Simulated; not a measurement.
# Cd2Y, a composed functional: a self-consistent calculation at fixed positions

Program: an electronic-structure code (development build), plane waves with its own PAW datasets. The cell is a crystal's, with a point defect. It was generated, and needn't be a real material.

## Input

Lengths are in Å, energies in eV and positions fractional. Keys for the starting density, mixing and convergence are left out.

```yaml
crystal:
  lattice:
    - [4.838419, 0.137569, -0.027316]
    - [-2.300072, 4.030414, 0.006137]
    - [-0.019589, -0.006228, 3.381783]
  atoms:
    - { symbol: Cd, position: [0.346636, 0.662332, 0.50629] }
    - { symbol: "Y", position: [0.663975, 0.320414, 0.505007] }
    - { symbol: Cd, position: [0.018374, 0.007705, 0.987748] }
kpoints:
  mp_grid: { grid: [4, 5, 5], shift: [0.0, 0.5, 0.5] }
magnetization:
  spin_polarized: false
scf:
  occupations: { method: fermi_dirac, width: 0.0248 }
  lower_state_search: "off"
hamiltonian:
  pseudopotentials: { kind: paw }
  xc: { exchange: { slater: 0.76, rpw86: 0.24 }, correlation: lyp }
basis:
  ecutwfc: 420
```

## Result

- Free energy: -19979.2414 eV per cell, -6659.7471 eV per atom (its zero depends on the PAW datasets)
- Energy extrapolated to zero smearing: -19979.2374 eV per cell
- Valence electrons: 51
- k-points at the start of the run: 51
- Spin: not polarised

Electrons near each atom are the smooth valence density's integral over a sphere (radii in Å: Cd 1.40, Y 1.40). The spheres may overlap, only waves up to 11 Å⁻¹ are summed, and the values aren't ionic charges.

| Atom | Electrons |
|---|---|
| Cd 1 | 18.98 |
| Y 2 | 9.08 |
| Cd 3 | 18.83 |

Long-wave Fourier components of the smooth valence density, as the integral over the cell of the density times exp(-iG·r), in electrons:

| h k l | d, Å | Re | Im |
|---|---|---|---|
| 1 0 0 | 4.270 | 3.09 | -8.92 |
| 0 1 0 | 4.094 | 4.57 | 6.43 |
| 1 -1 0 | 4.061 | 5.59 | 7.65 |
| 0 0 1 | 3.382 | -5.98 | 1.88 |
| 1 0 -1 | 2.666 | 21.1 | 4.20 |
| 1 0 1 | 2.636 | 21.7 | 5.34 |
| 0 1 -1 | 2.611 | 20.5 | -7.52 |
| 1 -1 -1 | 2.609 | 19.5 | -8.85 |
| 0 1 1 | 2.603 | 19.9 | -6.26 |
| 1 -1 1 | 2.588 | 18.9 | -7.49 |
| 1 1 0 | 2.437 | 26.5 | -2.11 |
| 2 -1 0 | 2.416 | 26.0 | -4.41 |
| 1 -2 0 | 2.320 | 25.2 | -2.23 |
| 2 0 0 | 2.135 | 4.68 | 4.11 |

This state isn't known to be the ground state.
